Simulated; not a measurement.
# Ca2Al2F10, PBE: a self-consistent calculation at fixed positions

Program: an electronic-structure code (development build), plane waves with its own PAW datasets. The cell is strained, with displaced atoms. It was generated, and needn't be a real material.

## Input

Lengths are in Å, energies in eV and positions fractional. Keys for the starting density, mixing and convergence are left out.

```yaml
crystal:
  lattice:
    - [4.475152, 3.241517, -0.012752]
    - [4.462873, -3.224582, 0.003951]
    - [3.197894, 0.023652, -6.78925]
  atoms:
    - { symbol: Ca, position: [0.511849, 0.502416, 0.753854] }
    - { symbol: Ca, position: [0.424269, 0.594451, 0.249055] }
    - { symbol: Al, position: [0.013201, 0.021521, 0.983273] }
    - { symbol: Al, position: [0.009441, 0.990541, 0.509984] }
    - { symbol: F, position: [0.961405, 0.099664, 0.745382] }
    - { symbol: F, position: [0.037763, 0.985512, 0.265236] }
    - { symbol: F, position: [0.707848, 0.289894, 0.020857] }
    - { symbol: F, position: [0.733018, 0.218429, 0.492812] }
    - { symbol: F, position: [0.248473, 0.669699, 0.964958] }
    - { symbol: F, position: [0.318704, 0.697473, 0.546086] }
    - { symbol: F, position: [0.738012, 0.785011, 0.131248] }
    - { symbol: F, position: [0.147163, 0.259043, 0.40606] }
    - { symbol: F, position: [0.268059, 0.211753, 0.866289] }
    - { symbol: F, position: [0.785258, 0.792418, 0.595418] }
kpoints:
  mp_grid: { grid: [4, 4, 3], shift: [0.5, 0.0, 0.0] }
magnetization:
  spin_polarized: false
scf:
  occupations: { method: fermi_dirac }
  lower_state_search: "off"
hamiltonian:
  pseudopotentials: { kind: paw }
  xc: pbe
basis:
  ecutwfc: 420
```

## Result

- Free energy: -12812.9631 eV per cell, -915.2116 eV per atom (its zero depends on the PAW datasets)
- Energy extrapolated to zero smearing: -12812.9631 eV per cell
- Valence electrons: 96
- k-points at the start of the run: 24
- Spin: not polarised

Electrons near each atom are the smooth valence density's integral over a sphere (radii in Å: Ca 1.40, Al 1.40, F 0.96). The spheres may overlap, only waves up to 11 Å⁻¹ are summed, and the values aren't ionic charges.

| Atom | Electrons |
|---|---|
| Ca 1 | 8.85 |
| Ca 2 | 8.45 |
| Al 3 | 3.30 |
| Al 4 | 5.35 |
| F 5 | 6.80 |
| F 6 | 6.77 |
| F 7 | 6.75 |
| F 8 | 6.83 |
| F 9 | 6.76 |
| F 10 | 6.78 |
| F 11 | 6.72 |
| F 12 | 6.80 |
| F 13 | 6.76 |
| F 14 | 6.80 |

Long-wave Fourier components of the smooth valence density, as its integral over the cell times exp(-iG·r), in electrons:

| h k l | d, Å | Re | Im |
|---|---|---|---|
| 0 0 1 | 6.786 | -2.76 | 2.69 |
| 1 0 0 | 5.052 | 0.06 | -1.36 |
| 0 1 0 | 5.046 | -0.74 | -0.18 |
| 1 0 1 | 4.709 | -4.31 | -4.41 |
| 0 1 1 | 4.680 | 2.38 | -2.11 |
| 1 1 1 | 4.393 | -2.02 | 3.83 |
| 1 1 0 | 4.041 | 27.8 | -0.88 |
| 0 1 -1 | 3.620 | -9.57 | 2.06 |
| 1 0 -1 | 3.611 | -4.80 | 0.94 |
| 1 1 2 | 3.414 | 1.48 | 7.36 |
| 0 0 2 | 3.393 | 2.25 | -0.64 |
| 1 0 2 | 3.254 | 20.9 | 8.33 |
| 0 1 2 | 3.236 | 18.8 | -3.22 |
| 1 -1 0 | 3.233 | 20.0 | 15.4 |

This state isn't known to be the ground state.
